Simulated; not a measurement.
# B4Ir4Ca2, r2SCAN0: a self-consistent calculation at fixed positions

Program: an electronic-structure code (development build), plane waves with its own PAW datasets. The cell is strained, with displaced atoms. It was generated, and needn't be a real material.

## Input

Lengths are in Å, energies in eV and positions fractional. Keys for the starting density, mixing and convergence are left out.

```yaml
crystal:
  lattice:
    - [-0.002694, 4.506126, 2.862083]
    - [0.003713, -4.507128, 2.863662]
    - [5.217692, -0.003211, -2.861942]
  atoms:
    - { symbol: B, position: [0.29119, 0.662329, 0.965751] }
    - { symbol: B, position: [0.715363, 0.312152, 0.057733] }
    - { symbol: B, position: [0.4238, 0.566786, 0.489699] }
    - { symbol: B, position: [0.096521, 0.971279, 0.504007] }
    - { symbol: Ir, position: [0.398819, 0.363144, 0.751454] }
    - { symbol: Ir, position: [0.647576, 0.652507, 0.279604] }
    - { symbol: Ir, position: [0.366621, 0.860327, 0.75115] }
    - { symbol: Ir, position: [0.117387, 0.60725, 0.242529] }
    - { symbol: Ca, position: [0.997821, 0.979273, 0.989631] }
    - { symbol: Ca, position: [0.769174, 0.26621, 0.51728] }
kpoints:
  mp_grid: { grid: [3, 3, 2], shift: [0, 0, 0] }
magnetization:
  spin_polarized: false
scf:
  occupations: { method: gaussian, width: 0.0712 }
hamiltonian:
  pseudopotentials: { kind: paw }
  xc: r2scan0
basis:
  ecutwfc: 500
```

## Result

The hybrid ran on the mesh above. Its free energy and density were then corrected to a 4×4×4 mesh, by adding the change that an r2SCAN run showed between the two meshes.

- Free energy: -52054.7464 eV per cell, -5205.4746 eV per atom (its zero depends on the PAW datasets)
- Valence electrons: 100
- k-points at the start of the run: 10
- Spin: not polarised

Electrons near each atom are the smooth valence density's integral over a sphere (radii in Å: B 1.15, Ir 1.40, Ca 1.40). The spheres may overlap, only waves up to 11 Å⁻¹ are summed, and the values aren't ionic charges.

| Atom | Electrons |
|---|---|
| B 1 | 3.40 |
| B 2 | 3.46 |
| B 3 | 3.51 |
| B 4 | 3.56 |
| Ir 5 | 16.72 |
| Ir 6 | 16.63 |
| Ir 7 | 16.78 |
| Ir 8 | 16.85 |
| Ca 9 | 8.54 |
| Ca 10 | 8.58 |

Long-wave Fourier components of the smooth valence density, as the integral over the cell of the density times exp(-iG·r), in electrons:

| h k l | d, Å | Re | Im |
|---|---|---|---|
| 0 0 1 | 5.218 | -1.92 | 1.23 |
| 1 -1 0 | 4.507 | -0.70 | -1.39 |
| 0 1 0 | 4.388 | -13.2 | 13.8 |
| 1 0 -1 | 4.386 | -12.1 | 13.0 |
| 0 1 -1 | 4.384 | -11.4 | -12.8 |
| 1 0 0 | 4.384 | -10.4 | -10.6 |
| 1 -1 -1 | 3.413 | 2.25 | -0.54 |
| 1 -1 1 | 3.408 | 7.60 | -0.87 |
| 1 1 -1 | 2.863 | 0.18 | -2.54 |
| 0 1 1 | 2.825 | 18.5 | 17.1 |
| 1 0 -2 | 2.824 | 18.2 | 18.2 |
| 1 0 1 | 2.823 | 19.3 | -20.5 |
| 0 1 -2 | 2.822 | 21.1 | -16.1 |
| 0 0 2 | 2.609 | -19.8 | 1.93 |

This state isn't known to be the ground state.
